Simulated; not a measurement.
# TlCe, a composed functional: a self-consistent calculation at fixed positions

Program: an electronic-structure code (development build), plane waves with its own PAW datasets. The cell is a known structure type with other elements put in, then strained and with its atoms displaced. It was generated, and needn't be a real material.

## Input

Lengths are in Å, energies in eV and positions fractional. Keys for the starting density, mixing and convergence are left out.

```yaml
crystal:
  lattice:
    - [4.023979, -0.011085, -0.041459]
    - [-0.011085, 4.020053, -0.012449]
    - [-0.041459, -0.012449, 4.040997]
  atoms:
    - { symbol: Tl, position: [0.998242, 0.981854, 0.964524] }
    - { symbol: Ce, position: [0.486718, 0.520824, 0.53409] }
kpoints:
  mp_grid: { grid: [5, 5, 5], shift: [0.5, 0.5, 0.5] }
magnetization:
  spin_polarized: false
scf:
  occupations: { method: gaussian, width: 0.0121 }
  lower_state_search: "off"
hamiltonian:
  pseudopotentials: { kind: paw }
  xc:
    exchange: { pbe: { weight: 1.0, kappa: 1.007, mu: 0.1425 } }
    correlation: pbe
basis:
  ecutwfc: 420
```

## Result

- Free energy: -17811.9504 eV per cell, -8905.9752 eV per atom (its zero depends on the PAW datasets)
- Energy extrapolated to zero smearing: -17811.9499 eV per cell
- Valence electrons: 25
- k-points at the start of the run: 63
- Spin: not polarised

Electrons near each atom are the smooth valence density's integral over a sphere (radii in Å: Tl 1.40, Ce 1.40). The spheres may overlap, only waves up to 11 Å⁻¹ are summed, and the values aren't ionic charges.

| Atom | Electrons |
|---|---|
| Tl 1 | 11.33 |
| Ce 2 | 9.25 |

Long-wave Fourier components of the smooth valence density, as the integral over the cell of the density times exp(-iG·r), in electrons:

| h k l | d, Å | Re | Im |
|---|---|---|---|
| 0 0 1 | 4.040 | 2.20 | 3.46 |
| 1 0 0 | 4.023 | 2.29 | -0.46 |
| 0 1 0 | 4.020 | 2.27 | 1.92 |
| 1 0 -1 | 2.881 | 10.4 | -0.14 |
| 0 1 -1 | 2.859 | 10.6 | -0.36 |
| 1 -1 0 | 2.852 | 10.5 | 0.21 |
| 0 1 1 | 2.841 | 9.95 | 0.74 |
| 1 1 0 | 2.836 | 10.5 | 0.61 |
| 1 0 1 | 2.822 | 10.2 | 0.95 |
| 1 1 -1 | 2.342 | 2.17 | -0.94 |
| 1 -1 -1 | 2.341 | 2.12 | -2.72 |
| 1 -1 1 | 2.319 | 2.11 | 0.58 |
| 1 1 1 | 2.301 | 1.92 | 2.31 |
| 0 0 2 | 2.020 | 4.96 | 0.94 |

This state isn't known to be the ground state. Spin polarisation was switched off, and a magnetic state may lie much lower.
